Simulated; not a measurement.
# F, r2SCAN: a self-consistent calculation at fixed positions

Program: an electronic-structure code (development build), plane waves with its own PAW datasets. The system is an isolated atom, molecule or cluster in a periodic box.

## Input

Lengths are in Å, energies in eV and positions fractional. Keys for the starting density, mixing and convergence are left out.

```yaml
crystal:
  lattice:
    - [11.720076, 0.0, 0.0]
    - [0.0, 10.104072, 0.0]
    - [0.0, 0.0, 9.828035]
  atoms:
    - { symbol: F, position: [0.592007, 0.156698, 0.4878] }
kpoints:
  mp_grid: { grid: [1, 1, 1], shift: [0.0, 0.0, 0.0] }
magnetization:
  spin_polarized: false
scf:
  occupations: { method: fermi_dirac }
  lower_state_search: "off"
hamiltonian:
  pseudopotentials: { kind: paw }
  xc: r2scan
basis:
  ecutwfc: 500
```

## Result

- Free energy: -804.8860 eV per cell, -804.8860 eV per atom (its zero depends on the PAW datasets)
- Energy extrapolated to zero smearing: -804.7508 eV per cell
- Valence electrons: 7
- k-points at the start of the run: 1
- Spin: not polarised

Electrons near each atom are the smooth valence density's integral over a sphere (radii in Å: F 0.96). The spheres may overlap, only waves up to 11 Å⁻¹ are summed, and the values aren't ionic charges.

| Atom | Electrons |
|---|---|
| F 1 | 6.26 |

Long-wave Fourier components of the smooth valence density, as its integral over the cell times exp(-iG·r), in electrons:

| h k l | d, Å | Re | Im |
|---|---|---|---|
| 1 0 0 | 11.720 | -5.75 | 3.75 |
| 0 1 0 | 10.104 | 3.77 | -5.68 |
| 0 0 1 | 9.828 | -6.79 | -0.52 |
| 1 1 0 | 7.653 | -0.05 | 6.68 |
| 1 -1 0 | 7.653 | -6.14 | -2.64 |
| 1 0 1 | 7.531 | 5.85 | -3.21 |
| 1 0 -1 | 7.531 | 5.29 | -4.06 |
| 0 1 1 | 7.045 | -4.08 | 5.22 |
| 0 1 -1 | 7.045 | -3.23 | 5.79 |
| 1 1 1 | 6.038 | 0.55 | -6.47 |
| 1 1 -1 | 6.038 | -0.45 | -6.48 |
| 1 -1 1 | 6.038 | 5.75 | 3.02 |
| 1 -1 -1 | 6.038 | 6.15 | 2.10 |
| 2 0 0 | 5.860 | 2.61 | -5.92 |

This state isn't known to be the ground state.
